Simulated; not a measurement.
# O2Bi2F2Ca2, PBE: a self-consistent calculation at fixed positions

Program: an electronic-structure code (development build), plane waves with its own PAW datasets. The cell is strained, with displaced atoms. It was generated, and needn't be a real material.

## Input

Lengths are in Å, energies in eV and positions fractional. Keys for the starting density, mixing and convergence are left out.

```yaml
crystal:
  lattice:
    - [2.664616, 2.621956, -0.019559]
    - [2.62222, -2.579561, 0.042465]
    - [-0.058076, 0.157258, -13.188433]
  atoms:
    - { symbol: O, position: [0.284676, 0.264672, 0.99632] }
    - { symbol: O, position: [0.739175, 0.779831, 0.999585] }
    - { symbol: Bi, position: [0.233353, 0.714363, 0.902925] }
    - { symbol: Bi, position: [0.727862, 0.270274, 0.080674] }
    - { symbol: F, position: [0.228751, 0.244702, 0.515945] }
    - { symbol: F, position: [0.753621, 0.721697, 0.480024] }
    - { symbol: Ca, position: [0.268406, 0.758974, 0.598] }
    - { symbol: Ca, position: [0.759921, 0.182898, 0.424009] }
kpoints:
  mp_grid: { grid: [5, 5, 2], shift: [0.5, 0.0, 0.5] }
magnetization:
  spin_polarized: false
scf:
  occupations: { method: fermi_dirac }
  lower_state_search: "off"
hamiltonian:
  pseudopotentials: { kind: paw }
  xc: pbe
basis:
  ecutwfc: 420
```

## Result

- Free energy: -31178.0913 eV per cell, -3897.2614 eV per atom (its zero depends on the PAW datasets)
- Energy extrapolated to zero smearing: -31178.0369 eV per cell
- Valence electrons: 76
- k-points at the start of the run: 25
- Spin: not polarised

Electrons near each atom are the smooth valence density's integral over a sphere (radii in Å: O 0.95, Bi 1.40, F 0.96, Ca 1.40). The spheres may overlap, only waves up to 11 Å⁻¹ are summed, and the values aren't ionic charges.

| Atom | Electrons |
|---|---|
| O 1 | 5.82 |
| O 2 | 5.79 |
| Bi 3 | 12.85 |
| Bi 4 | 13.06 |
| F 5 | 6.80 |
| F 6 | 6.84 |
| Ca 7 | 8.59 |
| Ca 8 | 9.05 |

Long-wave Fourier components of the smooth valence density, as its integral over the cell times exp(-iG·r), in electrons:

| h k l | d, Å | Re | Im |
|---|---|---|---|
| 0 0 1 | 13.185 | 6.17 | 2.37 |
| 0 0 2 | 6.593 | 42.8 | 0.72 |
| 0 0 3 | 4.395 | -2.66 | -0.59 |
| 1 0 0 | 3.738 | -1.14 | 0.26 |
| 0 1 0 | 3.677 | -0.65 | 0.13 |
| 1 0 1 | 3.606 | 15.2 | 0.59 |
| 1 0 -1 | 3.586 | -19.9 | -0.61 |
| 0 1 -1 | 3.563 | 10.4 | 0.84 |
| 0 1 1 | 3.521 | -18.2 | -2.00 |
| 0 0 4 | 3.296 | 2.74 | 0.72 |
| 1 0 2 | 3.267 | 1.63 | 5.70 |
| 0 1 -2 | 3.244 | 7.27 | -3.51 |
| 1 0 -2 | 3.236 | -3.10 | 0.52 |
| 0 1 2 | 3.180 | -7.13 | -2.34 |

This state isn't known to be the ground state.
